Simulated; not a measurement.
# SnTaO3, r2SCAN with spin-orbit coupling: a self-consistent calculation at fixed positions

Program: an electronic-structure code (development build), plane waves with its own PAW datasets. The cell matches entry 1001775 of the Crystallography Open Database, at 0.975 times its volume per atom.

## Input

Lengths are in Å, energies in eV and positions fractional. Keys for the starting density, mixing and convergence are left out.

```yaml
crystal:
  lattice:
    - [3.846733, 0.0, 0.0]
    - [0.0, 3.846733, 0.0]
    - [0.0, 0.0, 3.846733]
  atoms:
    - { symbol: Sn, position: [0.0, 0.0, 0.0] }
    - { symbol: Ta, position: [0.5, 0.5, 0.5] }
    - { symbol: O, position: [0.0, 0.5, 0.5] }
    - { symbol: O, position: [0.5, 0.0, 0.5] }
    - { symbol: O, position: [0.5, 0.5, 0.0] }
kpoints:
  mp_grid: { grid: [5, 5, 5], shift: [0.5, 0.5, 0.5] }
magnetization:
  noncollinear: true
  spin_orbit: true
scf:
  occupations: { method: methfessel_paxton, width: 0.022 }
hamiltonian:
  pseudopotentials: { kind: paw_fr }
  xc: r2scan
basis:
  ecutwfc: 500
```

## Result

- Free energy: -17655.9856 eV per cell, -3531.1971 eV per atom (its zero depends on the PAW datasets)
- Energy extrapolated to zero smearing: -17655.9855 eV per cell
- Valence electrons: 45
- k-points at the start of the run: 10
- Spin: spinor wavefunctions, with every site's spin moment under 0.01 μB

Electrons near each atom are the smooth valence density's integral over a sphere (radii in Å: Sn 1.40, Ta 1.40, O 0.95). The spheres may overlap, only waves up to 11 Å⁻¹ are summed, and the values aren't ionic charges.

| Atom | Electrons |
|---|---|
| Sn 1 | 12.03 |
| Ta 2 | 12.66 |
| O 3 | 5.90 |
| O 4 | 5.90 |
| O 5 | 5.90 |

Long-wave Fourier components of the smooth valence density, as its integral over the cell times exp(-iG·r), in electrons:

| h k l | d, Å | Re | Im |
|---|---|---|---|
| 0 0 1 | 3.847 | -3.67 | 0.00 |
| 0 1 0 | 3.847 | -3.67 | 0.00 |
| 1 0 0 | 3.847 | -3.67 | 0.00 |
| 0 1 1 | 2.720 | 9.03 | 0.00 |
| 0 1 -1 | 2.720 | 9.03 | 0.00 |
| 1 0 1 | 2.720 | 9.03 | 0.00 |
| 1 0 -1 | 2.720 | 9.03 | 0.00 |
| 1 1 0 | 2.720 | 9.03 | 0.00 |
| 1 -1 0 | 2.720 | 9.03 | 0.00 |
| 1 1 1 | 2.221 | 12.2 | 0.00 |
| 1 1 -1 | 2.221 | 12.2 | 0.00 |
| 1 -1 1 | 2.221 | 12.2 | 0.00 |
| 1 -1 -1 | 2.221 | 12.2 | 0.00 |
| 0 0 2 | 1.923 | 17.0 | 0.00 |

This state isn't known to be the ground state.
